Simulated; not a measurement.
# B4Mo4Hg4, PBE: a self-consistent calculation at fixed positions

Program: an electronic-structure code (development build), plane waves with its own PAW datasets. The cell is a known structure type with other elements put in, then strained and with its atoms displaced. It was generated, and needn't be a real material.

## Input

Lengths are in Å, energies in eV and positions fractional. Keys for the starting density, mixing and convergence are left out.

```yaml
crystal:
  lattice:
    - [6.401319, -0.002895, 0.049359]
    - [-0.001632, 3.616588, 0.040367]
    - [0.056908, 0.08256, 7.638233]
  atoms:
    - { symbol: B, position: [0.77988, 0.244747, 0.582944] }
    - { symbol: B, position: [0.727549, 0.764897, 0.069314] }
    - { symbol: B, position: [0.264118, 0.265267, 0.902253] }
    - { symbol: B, position: [0.216665, 0.771865, 0.410864] }
    - { symbol: Mo, position: [0.020752, 0.247086, 0.178995] }
    - { symbol: Mo, position: [0.440595, 0.773463, 0.669481] }
    - { symbol: Mo, position: [0.512399, 0.232147, 0.332919] }
    - { symbol: Mo, position: [0.961719, 0.777166, 0.824398] }
    - { symbol: Hg, position: [0.1325, 0.21249, 0.573534] }
    - { symbol: Hg, position: [0.382835, 0.749827, 0.044099] }
    - { symbol: Hg, position: [0.640808, 0.229398, 0.935147] }
    - { symbol: Hg, position: [0.875108, 0.746061, 0.448044] }
kpoints:
  mp_grid: { grid: [3, 5, 3], shift: [0.0, 0.5, 0.0] }
magnetization:
  spin_polarized: false
scf:
  occupations: { method: gaussian, width: 0.1307 }
  lower_state_search: "off"
hamiltonian:
  pseudopotentials: { kind: paw }
  xc: pbe
basis:
  ecutwfc: 420
```

## Result

- Free energy: -75685.5145 eV per cell, -6307.1262 eV per atom (its zero depends on the PAW datasets)
- Energy extrapolated to zero smearing: -75685.4614 eV per cell
- Valence electrons: 148
- k-points at the start of the run: 23
- Spin: not polarised

Electrons near each atom are the smooth valence density's integral over a sphere (radii in Å: B 1.15, Mo 1.40, Hg 1.40). The spheres may overlap, only waves up to 11 Å⁻¹ are summed, and the values aren't ionic charges.

| Atom | Electrons |
|---|---|
| B 1 | 2.76 |
| B 2 | 2.89 |
| B 3 | 2.65 |
| B 4 | 2.79 |
| Mo 5 | 12.30 |
| Mo 6 | 12.44 |
| Mo 7 | 12.30 |
| Mo 8 | 12.48 |
| Hg 9 | 19.24 |
| Hg 10 | 19.12 |
| Hg 11 | 19.20 |
| Hg 12 | 19.18 |

Long-wave Fourier components of the smooth valence density, as its integral over the cell times exp(-iG·r), in electrons:

| h k l | d, Å | Re | Im |
|---|---|---|---|
| 0 0 1 | 7.636 | -0.55 | 4.84 |
| 1 0 0 | 6.401 | 0.94 | -0.94 |
| 1 0 1 | 4.942 | -21.8 | 3.83 |
| 1 0 -1 | 4.869 | -25.1 | 2.53 |
| 0 0 2 | 3.818 | 25.2 | 0.95 |
| 0 1 0 | 3.616 | 9.25 | 0.41 |
| 1 0 2 | 3.301 | -29.3 | -0.42 |
| 0 1 1 | 3.296 | -8.91 | 3.48 |
| 1 0 -2 | 3.257 | 23.2 | 5.19 |
| 0 1 -1 | 3.241 | 5.77 | -3.24 |
| 2 0 0 | 3.200 | 21.0 | 6.11 |
| 1 -1 0 | 3.150 | -0.46 | -0.57 |
| 1 1 0 | 3.147 | 1.02 | -1.62 |
| 2 0 1 | 2.968 | 5.96 | -5.49 |

This state isn't known to be the ground state.
